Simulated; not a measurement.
# Mg4Na4Sb4, r2SCAN: a self-consistent calculation at fixed positions

Program: an electronic-structure code (development build), plane waves with its own PAW datasets. The cell is strained, with displaced atoms. It was generated, and needn't be a real material.

## Input

Lengths are in Å, energies in eV and positions fractional. Keys for the starting density, mixing and convergence are left out.

```yaml
crystal:
  lattice:
    - [4.542191, 0.102303, -7.588392]
    - [0.057672, 4.683468, -0.027182]
    - [4.555439, 0.013041, 7.59646]
  atoms:
    - { symbol: Mg, position: [0.989355, 0.018345, 0.985462] }
    - { symbol: Mg, position: [0.506219, 0.00151, 0.50543] }
    - { symbol: Mg, position: [0.242038, 0.514843, 0.220513] }
    - { symbol: Mg, position: [0.735279, 0.447212, 0.742445] }
    - { symbol: Na, position: [0.432147, 0.994084, 0.076934] }
    - { symbol: Na, position: [0.895716, 0.978699, 0.543023] }
    - { symbol: Na, position: [0.345114, 0.499704, 0.706087] }
    - { symbol: Na, position: [0.823385, 0.571379, 0.179515] }
    - { symbol: Sb, position: [0.165494, 0.94502, 0.386323] }
    - { symbol: Sb, position: [0.664385, 0.93819, 0.876959] }
    - { symbol: Sb, position: [0.068932, 0.505673, 0.906966] }
    - { symbol: Sb, position: [0.638878, 0.545021, 0.40714] }
kpoints:
  mp_grid: { grid: [3, 4, 3], shift: [0.0, 0.0, 0.0] }
magnetization:
  spin_polarized: false
scf:
  occupations: { method: fermi_dirac }
  lower_state_search: "off"
hamiltonian:
  pseudopotentials: { kind: paw }
  xc: r2scan
basis:
  ecutwfc: 500
```

## Result

- Free energy: -39662.1754 eV per cell, -3305.1813 eV per atom (its zero depends on the PAW datasets)
- Energy extrapolated to zero smearing: -39662.1751 eV per cell
- Valence electrons: 136
- k-points at the start of the run: 19
- Spin: not polarised

Electrons near each atom are the smooth valence density's integral over a sphere (radii in Å: Mg 1.40, Na 1.40, Sb 1.40). The spheres may overlap, only waves up to 11 Å⁻¹ are summed, and the values aren't ionic charges.

| Atom | Electrons |
|---|---|
| Mg 1 | 9.14 |
| Mg 2 | 8.97 |
| Mg 3 | 9.04 |
| Mg 4 | 9.10 |
| Na 5 | 8.17 |
| Na 6 | 8.24 |
| Na 7 | 8.18 |
| Na 8 | 8.24 |
| Sb 9 | 13.24 |
| Sb 10 | 13.34 |
| Sb 11 | 13.47 |
| Sb 12 | 13.29 |

Long-wave Fourier components of the smooth valence density, as the integral over the cell of the density times exp(-iG·r), in electrons:

| h k l | d, Å | Re | Im |
|---|---|---|---|
| 0 0 1 | 7.809 | 1.26 | 0.71 |
| 1 0 0 | 7.796 | 1.25 | 7.88 |
| 1 0 -1 | 7.592 | 30.7 | 0.22 |
| 0 1 0 | 4.682 | -0.01 | 14.0 |
| 1 0 1 | 4.548 | 0.77 | -2.12 |
| 1 0 -2 | 4.426 | 9.13 | -2.89 |
| 2 0 -1 | 4.419 | 9.37 | -2.97 |
| 1 1 0 | 4.063 | -5.30 | -1.38 |
| 0 1 1 | 4.043 | 3.75 | -3.23 |
| 1 1 -1 | 4.006 | -7.99 | 15.0 |
| 0 1 -1 | 3.989 | -10.6 | -0.82 |
| 1 -1 0 | 3.966 | -0.17 | -0.34 |
| 1 -1 -1 | 3.965 | 3.33 | 21.3 |
| 0 0 2 | 3.905 | 10.4 | 19.8 |

This state isn't known to be the ground state.
